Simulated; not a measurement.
# In4Tm4Pd4, PBE: a self-consistent calculation at fixed positions

Program: an electronic-structure code (development build), plane waves with its own PAW datasets. The cell is a known structure type with other elements put in, at an estimated volume. It was generated, and needn't be a real material.

## Input

Lengths are in Å, energies in eV and positions fractional. Keys for the starting density, mixing and convergence are left out.

```yaml
crystal:
  lattice:
    - [7.283486, 0.0, 0.0]
    - [0.0, 4.532693, 0.0]
    - [0.0, 0.0, 8.281981]
  atoms:
    - { symbol: In, position: [0.1618, 0.25, 0.06539] }
    - { symbol: In, position: [0.3382, 0.75, 0.56539] }
    - { symbol: In, position: [0.6618, 0.25, 0.43461] }
    - { symbol: In, position: [0.8382, 0.75, 0.93461] }
    - { symbol: Tm, position: [0.0209, 0.25, 0.6858] }
    - { symbol: Tm, position: [0.4791, 0.75, 0.1858] }
    - { symbol: Tm, position: [0.5209, 0.25, 0.8142] }
    - { symbol: Tm, position: [0.9791, 0.75, 0.3142] }
    - { symbol: Pd, position: [0.27457, 0.25, 0.38338] }
    - { symbol: Pd, position: [0.22543, 0.75, 0.88338] }
    - { symbol: Pd, position: [0.77457, 0.25, 0.11662] }
    - { symbol: Pd, position: [0.72543, 0.75, 0.61662] }
kpoints:
  mp_grid: { grid: [3, 4, 2], shift: [0.5, 0.5, 0.5] }
magnetization:
  spin_polarized: false
scf:
  occupations: { method: fermi_dirac, width: 0.0872 }
  lower_state_search: "off"
hamiltonian:
  pseudopotentials: { kind: paw }
  xc: pbe
basis:
  ecutwfc: 420
```

## Result

- Free energy: -101937.2859 eV per cell, -8494.7738 eV per atom (its zero depends on the PAW datasets)
- Energy extrapolated to zero smearing: -101936.6138 eV per cell
- Valence electrons: 216
- k-points at the start of the run: 4
- Spin: not polarised

Electrons near each atom are the smooth valence density's integral over a sphere (radii in Å: In 1.40, Tm 1.40, Pd 1.40). The spheres may overlap, only waves up to 11 Å⁻¹ are summed, and the values aren't ionic charges.

| Atom | Electrons |
|---|---|
| In 1 | 11.55 |
| In 2 | 11.55 |
| In 3 | 11.55 |
| In 4 | 11.55 |
| Tm 5 | 20.80 |
| Tm 6 | 20.80 |
| Tm 7 | 20.80 |
| Tm 8 | 20.80 |
| Pd 9 | 17.35 |
| Pd 10 | 17.35 |
| Pd 11 | 17.35 |
| Pd 12 | 17.35 |

Long-wave Fourier components of the smooth valence density, as the integral over the cell of the density times exp(-iG·r), in electrons:

| h k l | d, Å | Re | Im |
|---|---|---|---|
| 1 0 1 | 5.469 | -3.14 | 0.00 |
| 1 0 -1 | 5.469 | -3.14 | 0.00 |
| 0 0 2 | 4.141 | -18.9 | 0.00 |
| 0 1 1 | 3.976 | 14.2 | 0.00 |
| 0 1 -1 | 3.976 | -14.2 | 0.00 |
| 2 0 0 | 3.642 | 0.59 | 0.00 |
| 1 0 2 | 3.600 | 23.8 | 0.00 |
| 1 0 -2 | 3.600 | -23.8 | 0.00 |
| 1 1 1 | 3.490 | 15.0 | 0.00 |
| 1 1 -1 | 3.490 | 15.0 | 0.00 |
| 1 -1 1 | 3.490 | -15.0 | 0.00 |
| 1 -1 -1 | 3.490 | -15.0 | 0.00 |
| 2 0 1 | 3.334 | 14.4 | 0.00 |
| 2 0 -1 | 3.334 | -14.4 | 0.00 |

This state isn't known to be the ground state. Spin polarisation was switched off, and a magnetic state may lie much lower.
